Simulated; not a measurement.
# BrRu3N, B3LYP: a self-consistent calculation at fixed positions

Program: an electronic-structure code (development build), plane waves with its own PAW datasets. The cell is a known structure type with other elements put in, at an estimated volume. It was generated, and needn't be a real material.

## Input

Lengths are in Å, energies in eV and positions fractional. Keys for the starting density, mixing and convergence are left out.

```yaml
crystal:
  lattice:
    - [4.227174, 0.0, 0.0]
    - [0.0, 4.227174, 0.0]
    - [0.0, 0.0, 4.227174]
  atoms:
    - { symbol: Br, position: [0.0, 0.0, 0.0] }
    - { symbol: Ru, position: [0.0, 0.5, 0.5] }
    - { symbol: Ru, position: [0.5, 0.0, 0.5] }
    - { symbol: Ru, position: [0.5, 0.5, 0.0] }
    - { symbol: "N", position: [0.5, 0.5, 0.5] }
kpoints:
  mp_grid: { grid: [3, 3, 3], shift: [0, 0, 0] }
magnetization:
  spin_polarized: false
scf:
  occupations: { method: fermi_dirac }
hamiltonian:
  pseudopotentials: { kind: paw }
  xc: b3lyp
basis:
  ecutwfc: 420
```

## Result

The hybrid ran on the mesh above. Its free energy and density were then corrected to a 4×4×4 mesh, by adding the change that a BLYP run showed between the two meshes.

- Free energy: -20843.7084 eV per cell, -4168.7417 eV per atom (its zero depends on the PAW datasets)
- Valence electrons: 60
- k-points at the start of the run: 4
- Spin: not polarised

Electrons near each atom are the smooth valence density's integral over a sphere (radii in Å: Br 1.40, Ru 1.40, N 1.02). The spheres may overlap, only waves up to 11 Å⁻¹ are summed, and the values aren't ionic charges.

| Atom | Electrons |
|---|---|
| Br 1 | 6.09 |
| Ru 2 | 15.05 |
| Ru 3 | 15.05 |
| Ru 4 | 15.05 |
| N 5 | 5.03 |

Long-wave Fourier components of the smooth valence density, as its integral over the cell times exp(-iG·r), in electrons:

| h k l | d, Å | Re | Im |
|---|---|---|---|
| 0 0 1 | 4.227 | -11.8 | 0.00 |
| 0 1 0 | 4.227 | -11.8 | 0.00 |
| 1 0 0 | 4.227 | -11.8 | 0.00 |
| 0 1 1 | 2.989 | -3.58 | 0.00 |
| 0 1 -1 | 2.989 | -3.58 | 0.00 |
| 1 0 1 | 2.989 | -3.58 | 0.00 |
| 1 0 -1 | 2.989 | -3.58 | 0.00 |
| 1 1 0 | 2.989 | -3.58 | 0.00 |
| 1 -1 0 | 2.989 | -3.58 | 0.00 |
| 1 1 1 | 2.441 | 22.2 | 0.00 |
| 1 1 -1 | 2.441 | 22.2 | 0.00 |
| 1 -1 1 | 2.441 | 22.2 | 0.00 |
| 1 -1 -1 | 2.441 | 22.2 | 0.00 |
| 0 0 2 | 2.114 | 22.2 | 0.00 |

This state isn't known to be the ground state.
